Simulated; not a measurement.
# Ru2Si2HoBCaO4Li2, a composed functional: a self-consistent calculation at fixed positions

Program: an electronic-structure code (development build), plane waves with its own PAW datasets. The cell is a stack of two films. It was generated, and needn't be a real material.

## Input

Lengths are in Å, energies in eV and positions fractional. Keys for the starting density, mixing and convergence are left out.

```yaml
crystal:
  lattice:
    - [4.190202, 0.035207, -0.09407]
    - [-2.026604, -4.864109, 0.130342]
    - [-0.175232, -0.150437, 8.159481]
  atoms:
    - { symbol: Ru, position: [0.993416, 0.677777, 0.350698] }
    - { symbol: Ru, position: [0.437217, 0.522318, 0.130536] }
    - { symbol: Si, position: [0.429724, 0.520686, 0.418628] }
    - { symbol: Si, position: [0.059755, 0.736108, 0.055119] }
    - { symbol: Ho, position: [0.699836, 0.109051, 0.248648] }
    - { symbol: B, position: [0.868637, 0.468197, 0.634305] }
    - { symbol: Ca, position: [0.542526, 0.747831, 0.845262] }
    - { symbol: O, position: [0.996204, 0.668647, 0.755927] }
    - { symbol: O, position: [0.423899, 0.276565, 0.90296] }
    - { symbol: O, position: [0.510189, 0.435304, 0.606756] }
    - { symbol: O, position: [0.807209, 0.098943, 0.642239] }
    - { symbol: Li, position: [0.882623, 0.415735, 0.947981] }
    - { symbol: Li, position: [0.157655, 0.086748, 0.760489] }
kpoints:
  mp_grid: { grid: [5, 4, 3], shift: [0.5, 0.5, 0.5] }
magnetization:
  spin_polarized: false
scf:
  occupations: { method: methfessel_paxton, width: 0.0136 }
  lower_state_search: "off"
hamiltonian:
  pseudopotentials: { kind: paw }
  xc: { exchange: { rpbe: 0.19, slater: 0.81 }, correlation: pbesol }
basis:
  ecutwfc: 420
```

## Result

- Free energy: -28334.9730 eV per cell, -2179.6133 eV per atom (its zero depends on the PAW datasets)
- Energy extrapolated to zero smearing: -28334.9726 eV per cell
- Valence electrons: 104
- k-points at the start of the run: 30
- Spin: not polarised

Electrons near each atom are the smooth valence density's integral over a sphere (radii in Å: Ru 1.40, Si 1.40, Ho 1.40, B 1.15, Ca 1.40, O 0.95, Li 1.40). The spheres may overlap, only waves up to 11 Å⁻¹ are summed, and the values aren't ionic charges.

| Atom | Electrons |
|---|---|
| Ru 1 | 15.47 |
| Ru 2 | 15.48 |
| Si 3 | 4.80 |
| Si 4 | 3.83 |
| Ho 5 | 18.99 |
| B 6 | 3.93 |
| Ca 7 | 8.97 |
| O 8 | 5.82 |
| O 9 | 5.56 |
| O 10 | 5.90 |
| O 11 | 5.51 |
| Li 12 | 4.43 |
| Li 13 | 4.81 |

Long-wave Fourier components of the smooth valence density, as its integral over the cell times exp(-iG·r), in electrons:

| h k l | d, Å | Re | Im |
|---|---|---|---|
| 0 0 1 | 8.150 | 4.66 | -14.8 |
| 0 1 0 | 4.845 | -14.1 | 4.37 |
| 0 1 1 | 4.231 | -5.14 | -2.07 |
| 0 1 -1 | 4.101 | -2.54 | -0.05 |
| 0 0 2 | 4.075 | -24.7 | 1.08 |
| 1 0 0 | 3.853 | -9.19 | 15.0 |
| 1 -1 0 | 3.834 | -3.00 | 1.42 |
| 1 -1 -1 | 3.545 | 2.19 | -5.06 |
| 1 0 -1 | 3.520 | -21.7 | -7.94 |
| 1 0 1 | 3.448 | -6.62 | -5.20 |
| 1 -1 1 | 3.398 | 11.6 | 18.3 |
| 0 1 2 | 3.175 | -24.4 | 4.18 |
| 0 1 -2 | 3.065 | -0.03 | -4.37 |
| 1 -1 -2 | 2.872 | -0.50 | 4.02 |

This state isn't known to be the ground state.
